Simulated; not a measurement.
# LaSi2Ru2, r2SCAN: a self-consistent calculation at fixed positions

Program: an electronic-structure code (development build), plane waves with its own PAW datasets. The cell is a known structure type with other elements put in, then strained and with its atoms displaced. It was generated, and needn't be a real material.

## Input

Lengths are in Å, energies in eV and positions fractional. Keys for the starting density, mixing and convergence are left out.

```yaml
crystal:
  lattice:
    - [-0.005392, 4.276144, 0.017353]
    - [4.231989, -0.005392, 0.002371]
    - [2.110589, 2.115543, -4.8653]
  atoms:
    - { symbol: La, position: [0.96352, 0.990659, 0.032228] }
    - { symbol: Si, position: [0.315361, 0.320131, 0.255583] }
    - { symbol: Si, position: [0.702684, 0.629212, 0.717232] }
    - { symbol: Ru, position: [0.700319, 0.181485, 0.531792] }
    - { symbol: Ru, position: [0.187886, 0.793059, 0.471475] }
kpoints:
  mp_grid: { grid: [5, 5, 4], shift: [0.0, 0.0, 0.0] }
magnetization:
  spin_polarized: false
scf:
  occupations: { method: tetrahedron }
  lower_state_search: "off"
hamiltonian:
  pseudopotentials: { kind: paw }
  xc: r2scan
basis:
  ecutwfc: 500
```

## Result

- Free energy: -19325.3254 eV per cell, -3865.0651 eV per atom (its zero depends on the PAW datasets)
- Valence electrons: 51
- k-points at the start of the run: 51
- Spin: not polarised

Electrons near each atom are the smooth valence density's integral over a sphere (radii in Å: La 1.40, Si 1.40, Ru 1.40). The spheres may overlap, only waves up to 11 Å⁻¹ are summed, and the values aren't ionic charges.

| Atom | Electrons |
|---|---|
| La 1 | 8.29 |
| Si 2 | 4.13 |
| Si 3 | 4.67 |
| Ru 4 | 15.49 |
| Ru 5 | 15.90 |

Long-wave Fourier components of the smooth valence density, as its integral over the cell times exp(-iG·r), in electrons:

| h k l | d, Å | Re | Im |
|---|---|---|---|
| 0 0 1 | 4.875 | -19.4 | -1.24 |
| 1 0 0 | 3.928 | 5.29 | 1.72 |
| 1 0 1 | 3.904 | -2.74 | -1.75 |
| 0 1 0 | 3.884 | 11.8 | 0.67 |
| 0 1 1 | 3.881 | -0.86 | -1.85 |
| 1 -1 0 | 3.012 | -11.3 | -4.72 |
| 1 1 1 | 3.004 | -11.8 | -7.26 |
| 1 0 -1 | 2.598 | 6.29 | 1.94 |
| 0 1 -1 | 2.579 | -4.47 | 0.08 |
| 1 0 2 | 2.577 | 10.0 | 1.78 |
| 0 1 2 | 2.576 | 3.26 | -0.68 |
| 1 -1 -1 | 2.568 | 17.8 | 5.76 |
| 1 1 0 | 2.565 | 16.3 | 7.31 |
| 1 -1 1 | 2.557 | 16.1 | 3.47 |

This state isn't known to be the ground state.
